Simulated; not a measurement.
# F6AuTl2Rh, PBE: a self-consistent calculation at fixed positions

Program: an electronic-structure code (development build), plane waves with its own PAW datasets. The cell is a known structure type with other elements put in, then strained and with its atoms displaced. It was generated, and needn't be a real material.

## Input

Lengths are in Å, energies in eV and positions fractional. Keys for the starting density, mixing and convergence are left out.

```yaml
crystal:
  lattice:
    - [0.029473, 4.219299, 4.209568]
    - [4.18535, 0.052702, 4.186339]
    - [4.221604, 4.232325, 0.016447]
  atoms:
    - { symbol: F, position: [0.774551, 0.235293, 0.224294] }
    - { symbol: F, position: [0.244638, 0.759247, 0.225389] }
    - { symbol: F, position: [0.212698, 0.79805, 0.771779] }
    - { symbol: F, position: [0.778514, 0.241391, 0.746315] }
    - { symbol: F, position: [0.247453, 0.234384, 0.762405] }
    - { symbol: F, position: [0.767814, 0.770398, 0.233061] }
    - { symbol: Au, position: [0.520151, 0.490176, 0.505105] }
    - { symbol: Tl, position: [0.269509, 0.231481, 0.248014] }
    - { symbol: Tl, position: [0.749263, 0.764486, 0.735072] }
    - { symbol: Rh, position: [0.996767, 0.987404, 0.997814] }
kpoints:
  mp_grid: { grid: [4, 4, 4], shift: [0.0, 0.0, 0.0] }
magnetization:
  spin_polarized: false
scf:
  occupations: { method: tetrahedron }
  lower_state_search: "off"
hamiltonian:
  pseudopotentials: { kind: paw }
  xc: pbe
basis:
  ecutwfc: 420
```

## Result

- Free energy: -47285.9635 eV per cell, -4728.5964 eV per atom (its zero depends on the PAW datasets)
- Valence electrons: 104
- k-points at the start of the run: 36
- Spin: not polarised

Electrons near each atom are the smooth valence density's integral over a sphere (radii in Å: F 0.96, Au 1.40, Tl 1.40, Rh 1.40). The spheres may overlap, only waves up to 11 Å⁻¹ are summed, and the values aren't ionic charges.

| Atom | Electrons |
|---|---|
| F 1 | 6.72 |
| F 2 | 6.69 |
| F 3 | 6.85 |
| F 4 | 6.74 |
| F 5 | 6.69 |
| F 6 | 6.77 |
| Au 7 | 17.79 |
| Tl 8 | 11.12 |
| Tl 9 | 11.12 |
| Rh 10 | 17.30 |

Long-wave Fourier components of the smooth valence density, as its integral over the cell times exp(-iG·r), in electrons:

| h k l | d, Å | Re | Im |
|---|---|---|---|
| 1 1 1 | 4.879 | 2.81 | 2.85 |
| 0 0 1 | 4.854 | 1.45 | 0.74 |
| 1 0 0 | 4.834 | 1.83 | 2.24 |
| 0 1 0 | 4.798 | 4.96 | -0.17 |
| 1 0 1 | 4.199 | 22.0 | -1.73 |
| 1 1 0 | 4.190 | 22.0 | 0.23 |
| 0 1 1 | 4.188 | 22.6 | 2.55 |
| 1 1 2 | 2.989 | 25.7 | -0.43 |
| 2 1 1 | 2.980 | 25.1 | -0.38 |
| 1 0 -1 | 2.965 | 25.4 | -3.89 |
| 1 2 1 | 2.959 | 25.6 | 4.23 |
| 0 1 -1 | 2.952 | 24.9 | 1.24 |
| 1 -1 0 | 2.942 | 25.3 | -4.74 |
| 2 1 2 | 2.548 | -3.11 | 3.79 |

This state isn't known to be the ground state.
